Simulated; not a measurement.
# Ca2MnS2O6, PBE: a self-consistent calculation at fixed positions

Program: an electronic-structure code (development build), plane waves with its own PAW datasets. The cell is a known structure type with other elements put in, then strained and with its atoms displaced. It was generated, and needn't be a real material.

## Input

Lengths are in Å, energies in eV and positions fractional. Keys for the starting density, mixing and convergence are left out.

```yaml
crystal:
  lattice:
    - [2.657716, 4.603277, -0.003437]
    - [-2.669512, 4.610088, -0.003705]
    - [0.004229, -3.075691, 5.885442]
  atoms:
    - { symbol: Ca, position: [0.201789, 0.18925, 0.587404] }
    - { symbol: Ca, position: [0.800279, 0.806701, 0.415501] }
    - { symbol: Mn, position: [0.998122, 0.00361, 0.999305] }
    - { symbol: S, position: [0.633514, 0.618334, 0.888255] }
    - { symbol: S, position: [0.370209, 0.369147, 0.111068] }
    - { symbol: O, position: [0.741956, 0.281993, 0.772217] }
    - { symbol: O, position: [0.746863, 0.759935, 0.782676] }
    - { symbol: O, position: [0.267257, 0.742443, 0.764647] }
    - { symbol: O, position: [0.236454, 0.739119, 0.223039] }
    - { symbol: O, position: [0.716017, 0.247024, 0.232193] }
    - { symbol: O, position: [0.24979, 0.253886, 0.237158] }
kpoints:
  mp_grid: { grid: [4, 4, 3], shift: [0.5, 0.0, 0.5] }
magnetization:
  spin_polarized: false
scf:
  occupations: { method: fermi_dirac }
  lower_state_search: "off"
hamiltonian:
  pseudopotentials: { kind: paw }
  xc: pbe
basis:
  ecutwfc: 420
```

## Result

- Free energy: -12739.3477 eV per cell, -1158.1225 eV per atom (its zero depends on the PAW datasets)
- Energy extrapolated to zero smearing: -12739.2375 eV per cell
- Valence electrons: 83
- k-points at the start of the run: 24
- Spin: not polarised

Electrons near each atom are the smooth valence density's integral over a sphere (radii in Å: Ca 1.40, Mn 1.40, S 1.32, O 0.95). The spheres may overlap, only waves up to 11 Å⁻¹ are summed, and the values aren't ionic charges.

| Atom | Electrons |
|---|---|
| Ca 1 | 8.40 |
| Ca 2 | 8.39 |
| Mn 3 | 14.77 |
| S 4 | 7.36 |
| S 5 | 7.09 |
| O 6 | 5.87 |
| O 7 | 5.78 |
| O 8 | 5.74 |
| O 9 | 5.73 |
| O 10 | 5.81 |
| O 11 | 5.75 |

Long-wave Fourier components of the smooth valence density, as its integral over the cell times exp(-iG·r), in electrons:

| h k l | d, Å | Re | Im |
|---|---|---|---|
| 0 0 1 | 5.883 | 11.1 | 0.12 |
| 0 1 0 | 4.466 | 10.9 | -0.33 |
| 1 1 -1 | 4.459 | 10.5 | -0.35 |
| 1 0 0 | 4.457 | 10.1 | 0.02 |
| 0 1 -1 | 4.092 | 10.6 | 0.66 |
| 1 0 -1 | 4.085 | 11.4 | 0.91 |
| 1 1 0 | 4.081 | 11.0 | 1.02 |
| 1 1 -2 | 3.189 | -1.46 | 0.19 |
| 0 1 1 | 3.188 | -1.71 | -0.30 |
| 1 0 1 | 3.185 | -0.81 | 0.47 |
| 0 0 2 | 2.942 | -8.61 | 0.64 |
| 0 1 -2 | 2.805 | 25.1 | 0.39 |
| 1 0 -2 | 2.803 | 27.1 | 0.52 |
| 1 1 1 | 2.800 | 26.0 | 0.31 |

This state isn't known to be the ground state.
